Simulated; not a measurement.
# Ir2, PBE: a self-consistent calculation at fixed positions

Program: an electronic-structure code (development build), plane waves with its own PAW datasets. The cell is a known structure type with other elements put in, then strained and with its atoms displaced. It was generated, and needn't be a real material.

## Input

Lengths are in Å, energies in eV and positions fractional. Keys for the starting density, mixing and convergence are left out.

```yaml
crystal:
  lattice:
    - [2.736402, -0.009703, -0.005771]
    - [-1.376604, 2.345944, -0.026348]
    - [-0.009138, -0.053453, 4.242912]
  atoms:
    - { symbol: Ir, position: [0.347941, 0.651718, 0.254353] }
    - { symbol: Ir, position: [0.581774, 0.243943, 0.77591] }
kpoints:
  mp_grid: { grid: [8, 8, 4], shift: [0.5, 0.5, 0.5] }
magnetization:
  spin_polarized: false
scf:
  occupations: { method: fermi_dirac }
  lower_state_search: "off"
hamiltonian:
  pseudopotentials: { kind: paw }
  xc: pbe
basis:
  ecutwfc: 420
```

## Result

- Free energy: -23869.9999 eV per cell, -11934.9999 eV per atom (its zero depends on the PAW datasets)
- Energy extrapolated to zero smearing: -23869.9618 eV per cell
- Valence electrons: 34
- k-points at the start of the run: 128
- Spin: not polarised

Electrons near each atom are the smooth valence density's integral over a sphere (radii in Å: Ir 1.40). The spheres may overlap, only waves up to 11 Å⁻¹ are summed, and the values aren't ionic charges.

| Atom | Electrons |
|---|---|
| Ir 1 | 16.42 |
| Ir 2 | 16.42 |

Long-wave Fourier components of the smooth valence density, as its integral over the cell times exp(-iG·r), in electrons:

| h k l | d, Å | Re | Im |
|---|---|---|---|
| 0 0 1 | 4.242 | 1.73 | -0.17 |
| 1 -1 0 | 2.370 | -6.39 | 0.69 |
| 1 0 0 | 2.355 | -10.7 | -2.41 |
| 0 1 0 | 2.341 | -3.95 | -1.34 |
| 0 0 2 | 2.121 | -12.2 | 2.35 |
| 1 -1 1 | 2.077 | 10.3 | -2.12 |
| 1 0 -1 | 2.073 | 7.07 | 2.31 |
| 0 1 -1 | 2.071 | -10.7 | -4.82 |
| 1 -1 -1 | 2.061 | -11.1 | 0.13 |
| 1 0 1 | 2.045 | -8.40 | -1.06 |
| 0 1 1 | 2.028 | 10.6 | 2.51 |
| 0 1 -2 | 1.592 | 0.92 | 0.53 |
| 1 0 -2 | 1.589 | 5.15 | 2.24 |
| 1 -1 2 | 1.587 | 3.57 | -1.09 |

This state isn't known to be the ground state.
